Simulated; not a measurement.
# Hg4S2O8, a composed functional: a self-consistent calculation at fixed positions

Program: an electronic-structure code (development build), plane waves with its own PAW datasets. The cell is strained, with displaced atoms. It was generated, and needn't be a real material.

## Input

Lengths are in Å, energies in eV and positions fractional. Keys for the starting density, mixing and convergence are left out.

```yaml
crystal:
  lattice:
    - [6.274233, 0.021566, 0.006548]
    - [0.015216, 4.3763, 0.009972]
    - [-0.238441, 0.017963, 8.277095]
  atoms:
    - { symbol: Hg, position: [0.192822, 0.053671, 0.977447] }
    - { symbol: Hg, position: [0.803219, 0.053868, 0.517906] }
    - { symbol: Hg, position: [0.805419, 0.945768, 0.019148] }
    - { symbol: Hg, position: [0.195211, 0.929209, 0.473593] }
    - { symbol: S, position: [0.503095, 0.570378, 0.249169] }
    - { symbol: S, position: [0.488224, 0.426271, 0.752502] }
    - { symbol: O, position: [0.683188, 0.383883, 0.264881] }
    - { symbol: O, position: [0.311514, 0.384197, 0.242373] }
    - { symbol: O, position: [0.310503, 0.625708, 0.744946] }
    - { symbol: O, position: [0.677539, 0.607419, 0.755248] }
    - { symbol: O, position: [0.513574, 0.769688, 0.106634] }
    - { symbol: O, position: [0.494002, 0.760791, 0.389839] }
    - { symbol: O, position: [0.491841, 0.228005, 0.88406] }
    - { symbol: O, position: [0.50105, 0.218492, 0.605336] }
kpoints:
  mp_grid: { grid: [3, 4, 2], shift: [0.0, 0.5, 0.0] }
magnetization:
  spin_polarized: false
scf:
  occupations: { method: gaussian, width: 0.0103 }
  lower_state_search: "off"
hamiltonian:
  pseudopotentials: { kind: paw }
  xc: { exchange: { pbe: 0.15, rpbe: 0.85 }, correlation: pbe }
basis:
  ecutwfc: 420
```

## Result

- Free energy: -61656.3762 eV per cell, -4404.0269 eV per atom (its zero depends on the PAW datasets)
- Energy extrapolated to zero smearing: -61656.3762 eV per cell
- Valence electrons: 140
- k-points at the start of the run: 12
- Spin: not polarised

Electrons near each atom are the smooth valence density's integral over a sphere (radii in Å: Hg 1.40, S 1.32, O 0.95). The spheres may overlap, only waves up to 11 Å⁻¹ are summed, and the values aren't ionic charges.

| Atom | Electrons |
|---|---|
| Hg 1 | 18.54 |
| Hg 2 | 18.54 |
| Hg 3 | 18.57 |
| Hg 4 | 18.55 |
| S 5 | 11.06 |
| S 6 | 11.07 |
| O 7 | 6.07 |
| O 8 | 5.96 |
| O 9 | 6.03 |
| O 10 | 6.01 |
| O 11 | 6.00 |
| O 12 | 6.05 |
| O 13 | 6.12 |
| O 14 | 5.92 |

Long-wave Fourier components of the smooth valence density, as the integral over the cell of the density times exp(-iG·r), in electrons:

| h k l | d, Å | Re | Im |
|---|---|---|---|
| 0 0 1 | 8.277 | -0.32 | -0.43 |
| 1 0 0 | 6.272 | -16.7 | -0.34 |
| 1 0 -1 | 5.067 | 0.21 | 0.28 |
| 1 0 1 | 4.933 | 1.10 | -0.63 |
| 0 1 0 | 4.376 | 39.0 | 1.63 |
| 0 0 2 | 4.139 | 35.3 | 2.92 |
| 0 1 1 | 3.876 | 5.39 | -0.81 |
| 0 1 -1 | 3.861 | -4.06 | -1.15 |
| 1 1 0 | 3.601 | 28.1 | 0.98 |
| 1 -1 0 | 3.577 | 25.6 | 0.17 |
| 1 0 -2 | 3.499 | 15.3 | 0.74 |
| 1 0 2 | 3.411 | 40.5 | 1.35 |
| 1 1 -1 | 3.317 | -10.3 | -0.52 |
| 1 -1 -1 | 3.307 | 11.4 | 0.89 |

This state isn't known to be the ground state.
